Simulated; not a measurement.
# Os2Sb3, PBEsol: a self-consistent calculation at fixed positions

Program: an electronic-structure code (development build), plane waves with its own PAW datasets. The cell is a crystal's, with a point defect. It was generated, and needn't be a real material.

## Input

Lengths are in Å, energies in eV and positions fractional. Keys for the starting density, mixing and convergence are left out.

```yaml
crystal:
  lattice:
    - [6.050481, 0.000551, 0.002494]
    - [0.000621, 6.822164, -0.004787]
    - [0.001348, -0.002299, 3.270372]
  atoms:
    - { symbol: Os, position: [0.978039, 0.961712, 0.816902] }
    - { symbol: Os, position: [0.484332, 0.505773, 0.478568] }
    - { symbol: Sb, position: [0.807365, 0.602675, 0.989445] }
    - { symbol: Sb, position: [0.723062, 0.143194, 0.548464] }
    - { symbol: Sb, position: [0.342438, 0.896004, 0.551404] }
kpoints:
  mp_grid: { grid: [3, 3, 6], shift: [0.0, 0.0, 0.0] }
magnetization:
  spin_polarized: false
scf:
  occupations: { method: fermi_dirac, width: 0.0786 }
  lower_state_search: "off"
hamiltonian:
  pseudopotentials: { kind: paw }
  xc: pbesol
basis:
  ecutwfc: 420
```

## Result

- Free energy: -41719.2969 eV per cell, -8343.8594 eV per atom (its zero depends on the PAW datasets)
- Energy extrapolated to zero smearing: -41719.2506 eV per cell
- Valence electrons: 77
- k-points at the start of the run: 28
- Spin: not polarised

Electrons near each atom are the smooth valence density's integral over a sphere (radii in Å: Os 1.40, Sb 1.40). The spheres may overlap, only waves up to 11 Å⁻¹ are summed, and the values aren't ionic charges.

| Atom | Electrons |
|---|---|
| Os 1 | 15.19 |
| Os 2 | 14.61 |
| Sb 3 | 13.14 |
| Sb 4 | 13.56 |
| Sb 5 | 13.24 |

Long-wave Fourier components of the smooth valence density, as its integral over the cell times exp(-iG·r), in electrons:

| h k l | d, Å | Re | Im |
|---|---|---|---|
| 0 1 0 | 6.822 | 7.76 | 9.58 |
| 1 0 0 | 6.051 | -4.72 | 14.5 |
| 1 1 0 | 4.527 | 22.6 | -3.81 |
| 1 -1 0 | 4.526 | 6.88 | -8.92 |
| 0 2 0 | 3.411 | 22.2 | -5.56 |
| 0 0 1 | 3.270 | -14.3 | 14.3 |
| 2 0 0 | 3.025 | -0.70 | 15.2 |
| 1 2 0 | 2.972 | 21.6 | -2.55 |
| 1 -2 0 | 2.971 | -23.7 | 0.17 |
| 0 1 -1 | 2.951 | -4.55 | -5.43 |
| 0 1 1 | 2.947 | -8.37 | 19.7 |
| 1 0 1 | 2.878 | 18.9 | 15.3 |
| 1 0 -1 | 2.876 | 22.9 | 0.47 |
| 2 1 0 | 2.766 | -13.6 | 3.38 |

This state isn't known to be the ground state.
